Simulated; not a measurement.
# NiMn3N, r2SCAN: a self-consistent calculation at fixed positions

Program: an electronic-structure code (development build), plane waves with its own PAW datasets. The cell is a slab in vacuum. It was generated, and needn't be a real material.

## Input

Lengths are in Å, energies in eV and positions fractional. Keys for the starting density, mixing and convergence are left out.

```yaml
crystal:
  lattice:
    - [3.893262, 0.0, 0.0]
    - [-0.009735, -3.898875, 0.0]
    - [0.0, 0.0, 19.12677519]
  atoms:
    - { symbol: Ni, position: [0.988383, 0.985692, 0.44868011], spin: 2.0 }
    - { symbol: Mn, position: [0.475683, 0.502532, 0.4444032], spin: 4.5 }
    - { symbol: Mn, position: [0.496062, 0.006002, 0.5540273], spin: 4.5 }
    - { symbol: Mn, position: [0.04072, 0.489554, 0.55559681], spin: 4.5 }
    - { symbol: "N", position: [0.492342, 0.502713, 0.55476652] }
kpoints:
  mp_grid: { grid: [5, 5, 1], shift: [0.5, 0.0, 0.0] }
magnetization:
  spin_polarized: true
scf:
  occupations: { method: methfessel_paxton, width: 0.074 }
hamiltonian:
  pseudopotentials: { kind: paw }
  xc: r2scan
efield:
  axis: 3
  dipole_correction: true
basis:
  ecutwfc: 500
```

## Result

- Free energy: -17940.4378 eV per cell, -3588.0876 eV per atom (its zero depends on the PAW datasets)
- Energy extrapolated to zero smearing: -17940.4381 eV per cell
- Valence electrons: 68
- k-points at the start of the run: 13
- Spin: collinear
- Total spin moment of the cell: about 5.3 μB

Electrons near each atom are the smooth valence density's integral over a sphere (radii in Å: Ni 1.38, Mn 1.40, N 1.02). The spheres may overlap, only waves up to 11 Å⁻¹ are summed, and the values aren't ionic charges. The spin moments are the program's own, from other spheres that don't overlap.

| Atom | Electrons | Spin moment, μB |
|---|---|---|
| Ni 1 | 17.32 | 0.56 |
| Mn 2 | 14.01 | 3.85 |
| Mn 3 | 14.60 | 3.31 |
| Mn 4 | 14.79 | -2.98 |
| N 5 | 5.17 | 0.00 |

Long-wave Fourier components of the smooth valence density, as the integral over the cell of the density times exp(-iG·r), in electrons:

| h k l | d, Å | Re | Im |
|---|---|---|---|
| 0 0 1 | 19.127 | -63.4 | 0.94 |
| 0 0 2 | 9.563 | 50.8 | -1.58 |
| 0 0 3 | 6.376 | -32.7 | 1.72 |
| 0 0 4 | 4.782 | 12.5 | -1.33 |
| 0 1 0 | 3.899 | -0.70 | 0.40 |
| 1 0 0 | 3.893 | -0.90 | -4.21 |
| 0 0 5 | 3.825 | 6.58 | 0.53 |
| 0 1 1 | 3.820 | 1.33 | -2.60 |
| 0 1 -1 | 3.820 | -0.43 | 1.83 |
| 1 0 1 | 3.815 | 1.66 | 1.72 |
| 1 0 -1 | 3.815 | -0.22 | 6.11 |
| 0 1 2 | 3.610 | -1.42 | 4.49 |
| 0 1 -2 | 3.610 | 1.84 | -3.80 |
| 1 0 2 | 3.606 | -1.96 | 1.08 |

This state isn't known to be the ground state.
